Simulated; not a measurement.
# Pb2Ca2Cd2, PBE: a self-consistent calculation at fixed positions

Program: an electronic-structure code (development build), plane waves with its own PAW datasets. The cell is a known structure type with other elements put in, at an estimated volume. It was generated, and needn't be a real material.

## Input

Lengths are in Å, energies in eV and positions fractional. Keys for the starting density, mixing and convergence are left out.

```yaml
crystal:
  lattice:
    - [4.914424, 0.0, 0.0]
    - [-2.457212, 4.256017, 0.0]
    - [0.0, 0.0, 7.37514]
  atoms:
    - { symbol: Pb, position: [0.3333, 0.6667, 0.25] }
    - { symbol: Pb, position: [0.6666, 0.3333, 0.75] }
    - { symbol: Ca, position: [0.0, 0.0, 0.0] }
    - { symbol: Ca, position: [0.0, 0.0, 0.5] }
    - { symbol: Cd, position: [0.3333, 0.6667, 0.75] }
    - { symbol: Cd, position: [0.6666, 0.3333, 0.25] }
kpoints:
  mp_grid: { grid: [4, 4, 3], shift: [0.0, 0.0, 0.0] }
magnetization:
  spin_polarized: false
scf:
  occupations: { method: gaussian, width: 0.0629 }
  lower_state_search: "off"
hamiltonian:
  pseudopotentials: { kind: paw }
  xc: pbe
basis:
  ecutwfc: 420
```

## Result

- Free energy: -43957.1627 eV per cell, -7326.1938 eV per atom (its zero depends on the PAW datasets)
- Energy extrapolated to zero smearing: -43957.1556 eV per cell
- Valence electrons: 88
- k-points at the start of the run: 14
- Spin: not polarised

Electrons near each atom are the smooth valence density's integral over a sphere (radii in Å: Pb 1.40, Ca 1.40, Cd 1.40). The spheres may overlap, only waves up to 11 Å⁻¹ are summed, and the values aren't ionic charges.

| Atom | Electrons |
|---|---|
| Pb 1 | 12.20 |
| Pb 2 | 12.20 |
| Ca 3 | 8.45 |
| Ca 4 | 8.45 |
| Cd 5 | 18.83 |
| Cd 6 | 18.83 |

Long-wave Fourier components of the smooth valence density, as the integral over the cell of the density times exp(-iG·r), in electrons:

| h k l | d, Å | Re | Im |
|---|---|---|---|
| 0 1 0 | 4.256 | -12.0 | 0.00 |
| 1 0 0 | 4.256 | -12.0 | -0.01 |
| 1 -1 0 | 4.256 | -12.0 | -0.01 |
| 0 0 2 | 3.688 | -35.4 | 0.00 |
| 0 1 1 | 3.686 | -10.6 | 0.00 |
| 0 1 -1 | 3.686 | 10.6 | 0.00 |
| 1 0 1 | 3.686 | 10.6 | 0.00 |
| 1 0 -1 | 3.686 | -10.6 | 0.00 |
| 1 -1 1 | 3.686 | -10.6 | 0.00 |
| 1 -1 -1 | 3.686 | 10.6 | 0.00 |
| 0 1 2 | 2.787 | 30.1 | 0.00 |
| 0 1 -2 | 2.787 | 30.1 | 0.00 |
| 1 0 2 | 2.787 | 30.1 | 0.01 |
| 1 0 -2 | 2.787 | 30.1 | 0.01 |

This state isn't known to be the ground state.
